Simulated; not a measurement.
# Ag2Ga2Se4, PBEsol with spin-orbit coupling: a self-consistent calculation at fixed positions

Program: an electronic-structure code (development build), plane waves with its own PAW datasets. The cell is a known structure type with other elements put in, at an estimated volume. It was generated, and needn't be a real material.

## Input

Lengths are in Å, energies in eV and positions fractional. Keys for the starting density, mixing and convergence are left out.

```yaml
crystal:
  lattice:
    - [0.0, 6.067372, 0.0]
    - [6.067372, 0.0, 0.0]
    - [3.033686, 3.033686, -5.427841]
  atoms:
    - { symbol: Ag, position: [0.0, 0.0, 0.0] }
    - { symbol: Ag, position: [0.75, 0.25, 0.5] }
    - { symbol: Ga, position: [0.5, 0.5, 0.0] }
    - { symbol: Ga, position: [0.25, 0.75, 0.5] }
    - { symbol: Se, position: [0.375, 0.429, 0.75] }
    - { symbol: Se, position: [0.571, 0.125, 0.25] }
    - { symbol: Se, position: [0.875, 0.821, 0.75] }
    - { symbol: Se, position: [0.179, 0.625, 0.25] }
kpoints:
  mp_grid: { grid: [4, 4, 4], shift: [0.0, 0.0, 0.5] }
magnetization:
  noncollinear: true
  spin_orbit: true
scf:
  occupations: { method: fermi_dirac }
hamiltonian:
  pseudopotentials: { kind: paw_fr }
  xc: pbesol
basis:
  ecutwfc: 420
```

## Result

- Free energy: -44235.9319 eV per cell, -5529.4915 eV per atom (its zero depends on the PAW datasets)
- Energy extrapolated to zero smearing: -44235.9317 eV per cell
- Valence electrons: 128
- k-points at the start of the run: 11
- Spin: spinor wavefunctions, with every site's spin moment under 0.01 μB

Electrons near each atom are the smooth valence density's integral over a sphere (radii in Å: Ag 1.40, Ga 1.40, Se 1.40). The spheres may overlap, only waves up to 11 Å⁻¹ are summed, and the values aren't ionic charges.

| Atom | Electrons |
|---|---|
| Ag 1 | 17.93 |
| Ag 2 | 17.93 |
| Ga 3 | 12.30 |
| Ga 4 | 12.30 |
| Se 5 | 15.12 |
| Se 6 | 15.12 |
| Se 7 | 15.12 |
| Se 8 | 15.12 |

Long-wave Fourier components of the smooth valence density, as its integral over the cell times exp(-iG·r), in electrons:

| h k l | d, Å | Re | Im |
|---|---|---|---|
| 0 1 0 | 5.296 | -1.30 | 1.30 |
| 0 1 1 | 5.296 | -1.30 | -1.30 |
| 1 0 0 | 5.296 | -1.30 | -1.30 |
| 1 0 1 | 5.296 | -1.30 | 1.30 |
| 1 1 0 | 3.366 | 46.3 | 44.0 |
| 1 1 2 | 3.366 | 46.3 | -44.0 |
| 1 -1 1 | 3.366 | 46.3 | 44.0 |
| 1 -1 -1 | 3.366 | 46.3 | -44.0 |
| 0 1 2 | 3.108 | 9.08 | -9.08 |
| 0 1 -1 | 3.108 | 9.08 | 9.08 |
| 1 0 2 | 3.108 | 9.08 | 9.08 |
| 1 0 -1 | 3.108 | 9.08 | -9.08 |
| 0 2 1 | 3.034 | 4.70 | 0.00 |
| 2 0 1 | 3.034 | 4.70 | 0.00 |

This state isn't known to be the ground state.
